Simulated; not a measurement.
# Rb2Li2Cr2O8, LDA: a self-consistent calculation at fixed positions

Program: an electronic-structure code (development build), plane waves with its own PAW datasets. The cell matches entry 2100904 of the Crystallography Open Database, at 0.987 times its volume per atom.

## Input

Lengths are in Å, energies in eV and positions fractional. Keys for the starting density, mixing and convergence are left out.

```yaml
crystal:
  lattice:
    - [5.41339894, 0.0, 0.0]
    - [-2.70669947, 4.68814484, 0.0]
    - [0.0, 0.0, 9.11856092]
  atoms:
    - { symbol: Rb, position: [0.0, 0.0, 0.0] }
    - { symbol: Rb, position: [0.0, 0.0, 0.5] }
    - { symbol: Li, position: [0.3333, 0.6667, 0.183] }
    - { symbol: Li, position: [0.6667, 0.3333, 0.683] }
    - { symbol: Cr, position: [0.3333, 0.6667, 0.7931] }
    - { symbol: Cr, position: [0.6667, 0.3333, 0.2931] }
    - { symbol: O, position: [0.3333, 0.6667, 0.9706] }
    - { symbol: O, position: [0.6667, 0.3333, 0.4706] }
    - { symbol: O, position: [0.3951, 0.3567, 0.2357] }
    - { symbol: O, position: [0.6433, 0.0384, 0.2357] }
    - { symbol: O, position: [0.9616, 0.6049, 0.2357] }
    - { symbol: O, position: [0.3567, 0.3951, 0.7357] }
    - { symbol: O, position: [0.0384, 0.6433, 0.7357] }
    - { symbol: O, position: [0.6049, 0.9616, 0.7357] }
kpoints:
  mp_grid: { grid: [4, 4, 2], shift: [0.0, 0.0, 0.0] }
magnetization:
  spin_polarized: false
scf:
  occupations: { method: fermi_dirac }
  lower_state_search: "off"
hamiltonian:
  pseudopotentials: { kind: paw }
  xc: lda
basis:
  ecutwfc: 420
```

## Result

- Free energy: -17841.2871 eV per cell, -1274.3777 eV per atom (its zero depends on the PAW datasets)
- Energy extrapolated to zero smearing: -17841.2871 eV per cell
- Valence electrons: 100
- k-points at the start of the run: 14
- Spin: not polarised

Electrons near each atom are the smooth valence density's integral over a sphere (radii in Å: Rb 1.40, Li 1.40, Cr 1.40, O 0.95). The spheres may overlap, only waves up to 11 Å⁻¹ are summed, and the values aren't ionic charges.

| Atom | Electrons |
|---|---|
| Rb 1 | 7.44 |
| Rb 2 | 7.44 |
| Li 3 | 3.72 |
| Li 4 | 3.72 |
| Cr 5 | 17.31 |
| Cr 6 | 17.31 |
| O 7 | 5.71 |
| O 8 | 5.71 |
| O 9 | 5.70 |
| O 10 | 5.70 |
| O 11 | 5.70 |
| O 12 | 5.70 |
| O 13 | 5.70 |
| O 14 | 5.70 |

Long-wave Fourier components of the smooth valence density, as its integral over the cell times exp(-iG·r), in electrons:

| h k l | d, Å | Re | Im |
|---|---|---|---|
| 1 0 0 | 4.688 | -11.3 | 0.00 |
| 0 1 0 | 4.688 | -11.3 | 0.00 |
| 1 -1 0 | 4.688 | -11.3 | 0.00 |
| 0 0 2 | 4.559 | -31.7 | 6.29 |
| 1 0 1 | 4.169 | 20.6 | -15.1 |
| 1 0 -1 | 4.169 | -20.6 | -15.1 |
| 0 1 1 | 4.169 | -20.6 | 15.1 |
| 0 1 -1 | 4.169 | 20.6 | 15.1 |
| 1 -1 1 | 4.169 | -20.6 | 15.1 |
| 1 -1 -1 | 4.169 | 20.6 | 15.1 |
| 1 0 2 | 3.268 | 18.5 | -4.46 |
| 1 0 -2 | 3.268 | 18.5 | 4.46 |
| 0 1 2 | 3.268 | 18.5 | -4.46 |
| 0 1 -2 | 3.268 | 18.5 | 4.46 |

This state isn't known to be the ground state.
